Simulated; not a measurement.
# CsF6Bi, r2SCAN: a self-consistent calculation at fixed positions

Program: an electronic-structure code (development build), plane waves with its own PAW datasets. The cell is strained, with displaced atoms. It was generated, and needn't be a real material. It carries a charge of +2 e.

## Input

Lengths are in Å, energies in eV and positions fractional. Keys for the starting density, mixing and convergence are left out.

```yaml
crystal:
  lattice:
    - [3.987885, 2.220495, 2.611234]
    - [-4.050502, 2.359743, 2.585675]
    - [0.089284, -4.466741, 2.504241]
  atoms:
    - { symbol: Cs, position: [0.495625, 0.455313, 0.478569] }
    - { symbol: F, position: [0.726973, 0.81622, 0.131636] }
    - { symbol: F, position: [0.0559, 0.707635, 0.743002] }
    - { symbol: F, position: [0.809334, 0.080401, 0.69894] }
    - { symbol: F, position: [0.288035, 0.19599, 0.897605] }
    - { symbol: F, position: [0.860792, 0.284239, 0.208963] }
    - { symbol: F, position: [0.17215, 0.871327, 0.26743] }
    - { symbol: Bi, position: [0.001589, 0.029633, 0.019158] }
kpoints:
  mp_grid: { grid: [4, 4, 4], shift: [0.0, 0.5, 0.0] }
magnetization:
  spin_polarized: false
scf:
  occupations: { method: fermi_dirac, width: 0.0353 }
  lower_state_search: "off"
hamiltonian:
  pseudopotentials: { kind: paw }
  xc: r2scan
total_charge: 2
basis:
  ecutwfc: 500
```

## Result

- Free energy: -22955.6343 eV per cell, -2869.4543 eV per atom (its zero depends on the PAW datasets)
- Energy extrapolated to zero smearing: -22955.5879 eV per cell
- Valence electrons: 64
- k-points at the start of the run: 32
- Spin: not polarised

Electrons near each atom are the smooth valence density's integral over a sphere (radii in Å: Cs 1.40, F 0.96, Bi 1.40). The spheres may overlap, only waves up to 11 Å⁻¹ are summed, and the values aren't ionic charges.

| Atom | Electrons |
|---|---|
| Cs 1 | 6.48 |
| F 2 | 6.61 |
| F 3 | 6.46 |
| F 4 | 6.62 |
| F 5 | 6.69 |
| F 6 | 6.72 |
| F 7 | 6.65 |
| Bi 8 | 13.97 |

Long-wave Fourier components of the smooth valence density, as the integral over the cell of the density times exp(-iG·r), in electrons:

| h k l | d, Å | Re | Im |
|---|---|---|---|
| 0 1 0 | 5.207 | 17.1 | -2.48 |
| 1 0 0 | 5.150 | 18.4 | 2.88 |
| 0 0 1 | 5.005 | 13.4 | -3.06 |
| 1 -1 0 | 4.017 | 12.7 | -1.41 |
| 0 1 -1 | 3.987 | 11.9 | -2.10 |
| 1 0 -1 | 3.869 | 7.99 | -0.91 |
| 1 1 0 | 3.386 | 14.6 | 3.61 |
| 1 0 1 | 3.362 | 13.8 | -0.21 |
| 0 1 1 | 3.320 | 15.0 | -3.17 |
| 1 -1 1 | 3.181 | 11.6 | 2.06 |
| 1 1 -1 | 3.125 | 8.82 | 0.57 |
| 1 -1 -1 | 3.087 | 10.3 | 0.78 |
| 0 2 0 | 2.604 | -5.55 | -0.45 |
| 2 0 0 | 2.575 | -4.01 | 1.88 |

This state isn't known to be the ground state.
